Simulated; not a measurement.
# Au4Rb4Se4, a composed functional: a self-consistent calculation at fixed positions

Program: an electronic-structure code (development build), plane waves with its own PAW datasets. The cell is a slab in vacuum. It was generated, and needn't be a real material.

## Input

Lengths are in Å, energies in eV and positions fractional. Keys for the starting density, mixing and convergence are left out.

```yaml
crystal:
  lattice:
    - [8.118118, 0.0, 0.0]
    - [-4.208768, -7.558831, 0.0]
    - [0.0, 0.0, 22.28933159]
  atoms:
    - { symbol: Au, position: [0.84576, 0.094949, 0.41664823] }
    - { symbol: Au, position: [0.393252, 0.274276, 0.55041348] }
    - { symbol: Au, position: [0.614264, 0.654882, 0.47868529] }
    - { symbol: Au, position: [0.21821, 0.881447, 0.61865164] }
    - { symbol: Rb, position: [0.103642, 0.865343, 0.45133254] }
    - { symbol: Rb, position: [0.708599, 0.064539, 0.58745671] }
    - { symbol: Rb, position: [0.595307, 0.300285, 0.39894528] }
    - { symbol: Rb, position: [0.163975, 0.468597, 0.51453338] }
    - { symbol: Se, position: [0.55686, 0.89811, 0.45246498] }
    - { symbol: Se, position: [0.114048, 0.066103, 0.59270678] }
    - { symbol: Se, position: [0.175201, 0.289855, 0.38134836] }
    - { symbol: Se, position: [0.73802, 0.464758, 0.51881706] }
kpoints:
  mp_grid: { grid: [3, 3, 1], shift: [0.5, 0.0, 0.0] }
magnetization:
  spin_polarized: false
scf:
  occupations: { method: fermi_dirac }
  lower_state_search: "off"
hamiltonian:
  pseudopotentials: { kind: paw }
  xc:
    exchange: { pbe: { weight: 1.0, kappa: 0.858, mu: 0.1587 } }
    correlation: lda
efield:
  axis: 3
  dipole_correction: true
basis:
  ecutwfc: 420
```

## Result

- Free energy: -87583.8948 eV per cell, -7298.6579 eV per atom (its zero depends on the PAW datasets)
- Energy extrapolated to zero smearing: -87583.8014 eV per cell
- Valence electrons: 176
- k-points at the start of the run: 5
- Spin: not polarised

Electrons near each atom are the smooth valence density's integral over a sphere (radii in Å: Au 1.40, Rb 1.40, Se 1.40). The spheres may overlap, only waves up to 11 Å⁻¹ are summed, and the values aren't ionic charges.

| Atom | Electrons |
|---|---|
| Au 1 | 17.99 |
| Au 2 | 17.94 |
| Au 3 | 17.90 |
| Au 4 | 17.90 |
| Rb 5 | 7.46 |
| Rb 6 | 7.46 |
| Rb 7 | 7.49 |
| Rb 8 | 7.48 |
| Se 9 | 15.31 |
| Se 10 | 15.43 |
| Se 11 | 14.94 |
| Se 12 | 15.13 |

Long-wave Fourier components of the smooth valence density, as the integral over the cell of the density times exp(-iG·r), in electrons:

| h k l | d, Å | Re | Im |
|---|---|---|---|
| 0 0 1 | 22.289 | -154 | -0.67 |
| 0 0 2 | 11.145 | 99.5 | 1.84 |
| 0 1 0 | 7.559 | 24.4 | -21.9 |
| 0 0 3 | 7.430 | -35.9 | -3.59 |
| 1 -1 0 | 7.211 | 27.3 | -3.34 |
| 0 1 1 | 7.158 | -26.7 | 26.2 |
| 0 1 -1 | 7.158 | -6.57 | 7.24 |
| 1 0 0 | 7.093 | -8.76 | -4.75 |
| 1 -1 1 | 6.861 | 2.74 | -0.94 |
| 1 -1 -1 | 6.861 | -52.3 | 6.33 |
| 1 0 1 | 6.759 | 29.4 | 0.12 |
| 1 0 -1 | 6.759 | -5.41 | -3.25 |
| 0 1 2 | 6.256 | 6.77 | -14.6 |
| 0 1 -2 | 6.256 | -13.1 | 7.67 |

This state isn't known to be the ground state.
